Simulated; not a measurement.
# MoS, PBE with spin-orbit coupling: a self-consistent calculation at fixed positions

Program: an electronic-structure code (development build), plane waves with its own PAW datasets. The cell is a known structure type with other elements put in, then strained and with its atoms displaced. It was generated, and needn't be a real material.

## Input

Lengths are in Å, energies in eV and positions fractional. Keys for the starting density, mixing and convergence are left out.

```yaml
crystal:
  lattice:
    - [-0.051388, 2.540407, 2.644324]
    - [2.546527, -0.016601, 2.609537]
    - [2.46303, 2.422124, 0.066896]
  atoms:
    - { symbol: Mo, position: [0.55738, 0.553305, 0.35514] }
    - { symbol: S, position: [0.9104, 0.064488, 0.097154] }
kpoints:
  mp_grid: { grid: [6, 6, 6], shift: [0.0, 0.0, 0.5] }
magnetization:
  noncollinear: true
  spin_orbit: true
scf:
  occupations: { method: fermi_dirac }
hamiltonian:
  pseudopotentials: { kind: paw_fr }
  xc: pbe
basis:
  ecutwfc: 420
```

## Result

- Free energy: -5857.6146 eV per cell, -2928.8073 eV per atom (its zero depends on the PAW datasets)
- Energy extrapolated to zero smearing: -5857.5811 eV per cell
- Valence electrons: 20
- k-points at the start of the run: 108
- Spin: spinor wavefunctions, with every site's spin moment under 0.01 μB

Electrons near each atom are the smooth valence density's integral over a sphere (radii in Å: Mo 1.40, S 1.32). The spheres may overlap, only waves up to 11 Å⁻¹ are summed, and the values aren't ionic charges.

| Atom | Electrons |
|---|---|
| Mo 1 | 13.19 |
| S 2 | 6.20 |

Long-wave Fourier components of the smooth valence density, as its integral over the cell times exp(-iG·r), in electrons:

| h k l | d, Å | Re | Im |
|---|---|---|---|
| 1 0 0 | 3.009 | -5.04 | 4.25 |
| 0 1 0 | 2.954 | -4.89 | 1.49 |
| 1 1 1 | 2.925 | -5.13 | -2.79 |
| 0 0 1 | 2.824 | -2.49 | -7.23 |
| 1 1 0 | 2.592 | 6.95 | -3.90 |
| 0 1 1 | 2.527 | 6.18 | 1.93 |
| 1 0 1 | 2.485 | 7.05 | 3.15 |
| 2 1 1 | 1.831 | 4.15 | -0.48 |
| 1 2 1 | 1.823 | 3.81 | -0.80 |
| 1 -1 0 | 1.822 | 3.78 | 0.31 |
| 1 0 -1 | 1.797 | 1.17 | -2.97 |
| 0 1 -1 | 1.759 | 1.50 | -3.19 |
| 1 1 2 | 1.726 | 1.51 | 2.62 |
| 2 1 0 | 1.573 | -1.25 | 2.30 |

This state isn't known to be the ground state.
